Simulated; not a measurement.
# ZnWO6Sr2, PBE: a self-consistent calculation at fixed positions

Program: an electronic-structure code (development build), plane waves with its own PAW datasets. The cell is strained, with displaced atoms. It was generated, and needn't be a real material.

## Input

Lengths are in Å, energies in eV and positions fractional. Keys for the starting density, mixing and convergence are left out.

```yaml
crystal:
  lattice:
    - [0.015621, 3.96515, 3.94805]
    - [3.933434, 0.026484, 3.937187]
    - [3.900819, 3.921673, 0.059098]
  atoms:
    - { symbol: Zn, position: [0.528906, 0.488227, 0.49602] }
    - { symbol: W, position: [0.027688, 0.017484, 0.97152] }
    - { symbol: O, position: [0.723821, 0.28359, 0.26364] }
    - { symbol: O, position: [0.271453, 0.730628, 0.308253] }
    - { symbol: O, position: [0.268277, 0.72334, 0.706562] }
    - { symbol: O, position: [0.766681, 0.272376, 0.729939] }
    - { symbol: O, position: [0.26529, 0.267899, 0.720964] }
    - { symbol: O, position: [0.728683, 0.703473, 0.288265] }
    - { symbol: Sr, position: [0.257753, 0.270998, 0.250808] }
    - { symbol: Sr, position: [0.769725, 0.725075, 0.738829] }
kpoints:
  mp_grid: { grid: [4, 4, 4], shift: [0.0, 0.5, 0.0] }
magnetization:
  spin_polarized: false
scf:
  occupations: { method: fermi_dirac }
  lower_state_search: "off"
hamiltonian:
  pseudopotentials: { kind: paw }
  xc: pbe
basis:
  ecutwfc: 420
```

## Result

- Free energy: -24197.2809 eV per cell, -2419.7281 eV per atom (its zero depends on the PAW datasets)
- Energy extrapolated to zero smearing: -24197.2611 eV per cell
- Valence electrons: 82
- k-points at the start of the run: 32
- Spin: not polarised

Electrons near each atom are the smooth valence density's integral over a sphere (radii in Å: Zn 1.40, W 1.40, O 0.95, Sr 1.40). The spheres may overlap, only waves up to 11 Å⁻¹ are summed, and the values aren't ionic charges.

| Atom | Electrons |
|---|---|
| Zn 1 | 14.97 |
| W 2 | 12.44 |
| O 3 | 5.74 |
| O 4 | 5.68 |
| O 5 | 5.69 |
| O 6 | 5.75 |
| O 7 | 5.75 |
| O 8 | 5.79 |
| Sr 9 | 8.07 |
| Sr 10 | 8.09 |

Long-wave Fourier components of the smooth valence density, as its integral over the cell times exp(-iG·r), in electrons:

| h k l | d, Å | Re | Im |
|---|---|---|---|
| 1 1 1 | 4.562 | -2.85 | -0.24 |
| 1 0 0 | 4.538 | -2.24 | 0.07 |
| 0 1 0 | 4.522 | -7.47 | -1.83 |
| 0 0 1 | 4.471 | -7.34 | 1.52 |
| 1 0 1 | 3.930 | 17.1 | 2.70 |
| 1 1 0 | 3.912 | 16.7 | -5.02 |
| 0 1 1 | 3.909 | 17.3 | -0.35 |
| 2 1 1 | 2.798 | 14.7 | -1.75 |
| 1 2 1 | 2.783 | 14.9 | -5.88 |
| 1 -1 0 | 2.778 | 14.5 | -3.35 |
| 1 1 2 | 2.765 | 16.0 | 1.77 |
| 1 0 -1 | 2.748 | 14.2 | -4.73 |
| 0 1 -1 | 2.748 | 15.2 | -4.38 |
| 2 0 1 | 2.380 | -0.91 | 0.79 |

This state isn't known to be the ground state.
